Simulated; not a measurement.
# Rb2Te2Au2, r2SCAN with spin-orbit coupling: a self-consistent calculation at fixed positions

Program: an electronic-structure code (development build), plane waves with its own PAW datasets. The cell is strained, with displaced atoms. It was generated, and needn't be a real material.

## Input

Lengths are in Å, energies in eV and positions fractional. Keys for the starting density, mixing and convergence are left out.

```yaml
crystal:
  lattice:
    - [4.869123, -0.025741, -0.01832]
    - [-2.456854, 4.095333, -0.053465]
    - [-0.040609, -0.16029, 10.653386]
  atoms:
    - { symbol: Rb, position: [0.999675, 0.001599, 0.999262] }
    - { symbol: Rb, position: [0.998054, 0.993181, 0.49356] }
    - { symbol: Te, position: [0.335077, 0.67123, 0.752473] }
    - { symbol: Te, position: [0.659166, 0.318157, 0.248442] }
    - { symbol: Au, position: [0.34962, 0.662516, 0.249662] }
    - { symbol: Au, position: [0.677359, 0.329369, 0.755929] }
kpoints:
  mp_grid: { grid: [4, 5, 2], shift: [0.5, 0.5, 0.0] }
magnetization:
  noncollinear: true
  spin_orbit: true
scf:
  occupations: { method: cold, width: 0.0185 }
hamiltonian:
  pseudopotentials: { kind: paw_fr }
  xc: r2scan
basis:
  ecutwfc: 500
```

## Result

- Free energy: -46796.3549 eV per cell, -7799.3925 eV per atom (its zero depends on the PAW datasets)
- Energy extrapolated to zero smearing: -46796.3549 eV per cell
- Valence electrons: 88
- k-points at the start of the run: 20
- Spin: spinor wavefunctions, with every site's spin moment under 0.01 μB

Electrons near each atom are the smooth valence density's integral over a sphere (radii in Å: Rb 1.40, Te 1.40, Au 1.40). The spheres may overlap, only waves up to 11 Å⁻¹ are summed, and the values aren't ionic charges.

| Atom | Electrons |
|---|---|
| Rb 1 | 7.46 |
| Rb 2 | 7.45 |
| Te 3 | 14.13 |
| Te 4 | 14.13 |
| Au 5 | 17.84 |
| Au 6 | 17.83 |

Long-wave Fourier components of the smooth valence density, as the integral over the cell of the density times exp(-iG·r), in electrons:

| h k l | d, Å | Re | Im |
|---|---|---|---|
| 0 0 1 | 10.649 | 1.12 | -0.30 |
| 0 0 2 | 5.325 | -45.5 | 1.90 |
| 1 -1 0 | 4.202 | -15.2 | 1.66 |
| 1 0 0 | 4.161 | -16.0 | 1.14 |
| 0 1 0 | 4.081 | -13.6 | -0.54 |
| 1 -1 1 | 3.920 | 4.75 | -2.74 |
| 1 0 -1 | 3.905 | 4.32 | -1.88 |
| 1 -1 -1 | 3.897 | -5.66 | 2.51 |
| 0 1 -1 | 3.850 | -4.41 | -0.42 |
| 1 0 1 | 3.847 | -5.09 | 2.54 |
| 0 1 1 | 3.772 | 3.64 | -0.90 |
| 0 0 3 | 3.550 | -2.33 | -0.44 |
| 1 0 -2 | 3.315 | 33.5 | -0.81 |
| 1 -1 2 | 3.313 | 32.7 | -1.79 |

This state isn't known to be the ground state.
